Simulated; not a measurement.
# Al7As8, r2SCAN: a self-consistent calculation at fixed positions

Program: an electronic-structure code (development build), plane waves with its own PAW datasets. The cell is a crystal's, with a point defect. It was generated, and needn't be a real material.

## Input

Lengths are in Å, energies in eV and positions fractional. Keys for the starting density, mixing and convergence are left out.

```yaml
crystal:
  lattice:
    - [0.0, 5.61079637, 5.61079637]
    - [5.61079637, 0.0, 5.61079637]
    - [5.61079637, 5.61079637, 0.0]
  atoms:
    - { symbol: Al, position: [0.0, 0.0, 0.5] }
    - { symbol: Al, position: [0.0, 0.5, 0.0] }
    - { symbol: Al, position: [0.0, 0.5, 0.5] }
    - { symbol: Al, position: [0.5, 0.0, 0.0] }
    - { symbol: Al, position: [0.5, 0.0, 0.5] }
    - { symbol: Al, position: [0.5, 0.5, 0.0] }
    - { symbol: Al, position: [0.5, 0.5, 0.5] }
    - { symbol: As, position: [0.128180303, 0.128180303, 0.128180303], spin: 0.25 }
    - { symbol: As, position: [0.128180303, 0.128180303, 0.61545909], spin: 0.25 }
    - { symbol: As, position: [0.128180303, 0.61545909, 0.128180303], spin: 0.25 }
    - { symbol: As, position: [0.125, 0.625, 0.625] }
    - { symbol: As, position: [0.61545909, 0.128180303, 0.128180303], spin: 0.25 }
    - { symbol: As, position: [0.625, 0.125, 0.625] }
    - { symbol: As, position: [0.625, 0.625, 0.125] }
    - { symbol: As, position: [0.625, 0.625, 0.625] }
kpoints:
  mp_grid: { grid: [3, 3, 3], shift: [0.0, 0.0, 0.0] }
magnetization:
  spin_polarized: true
scf:
  occupations: { method: fermi_dirac, width: 0.0592 }
hamiltonian:
  pseudopotentials: { kind: paw }
  xc: r2scan
basis:
  ecutwfc: 500
total_charge: -2
```

## Result

- Free energy: -42692.0309 eV per cell, -2846.1354 eV per atom (its zero depends on the PAW datasets)
- Energy extrapolated to zero smearing: -42692.0047 eV per cell
- Valence electrons: 143
- k-points at the start of the run: 4
- Spin: collinear
- Total spin moment of the cell: about 0.9 μB

Electrons near each atom are the smooth valence density's integral over a sphere (radii in Å: Al 1.40, As 1.40). The spheres may overlap, only waves up to 11 Å⁻¹ are summed, and the values aren't ionic charges. The spin moments are the program's own, from other spheres that don't overlap.

| Atom | Electrons | Spin moment, μB |
|---|---|---|
| Al 1 | 2.33 | 0.00 |
| Al 2 | 2.33 | 0.00 |
| Al 3 | 2.33 | 0.00 |
| Al 4 | 2.33 | 0.00 |
| Al 5 | 2.33 | 0.00 |
| Al 6 | 2.33 | 0.00 |
| Al 7 | 2.30 | 0.00 |
| As 8 | 14.33 | 0.11 |
| As 9 | 14.33 | 0.11 |
| As 10 | 14.33 | 0.11 |
| As 11 | 14.47 | 0.00 |
| As 12 | 14.33 | 0.11 |
| As 13 | 14.47 | 0.00 |
| As 14 | 14.47 | 0.00 |
| As 15 | 14.47 | 0.00 |

Long-wave Fourier components of the smooth valence density, as its integral over the cell times exp(-iG·r), in electrons:

| h k l | d, Å | Re | Im |
|---|---|---|---|
| 0 0 1 | 6.479 | -2.93 | -1.37 |
| 0 1 0 | 6.479 | -2.93 | -1.37 |
| 1 0 0 | 6.479 | -2.93 | -1.37 |
| 1 1 1 | 6.479 | -2.93 | 1.37 |
| 0 1 1 | 5.611 | -3.89 | 0.00 |
| 1 0 1 | 5.611 | -3.89 | 0.00 |
| 1 1 0 | 5.611 | -3.89 | 0.00 |
| 1 2 1 | 3.967 | -0.87 | 0.00 |
| 2 1 1 | 3.967 | -0.87 | 0.00 |
| 0 1 -1 | 3.967 | -0.87 | 0.00 |
| 1 0 -1 | 3.967 | -0.87 | 0.00 |
| 1 1 2 | 3.967 | -0.87 | 0.00 |
| 1 -1 0 | 3.967 | -0.87 | 0.00 |
| 1 1 -1 | 3.383 | -0.93 | -0.46 |

This state isn't known to be the ground state.
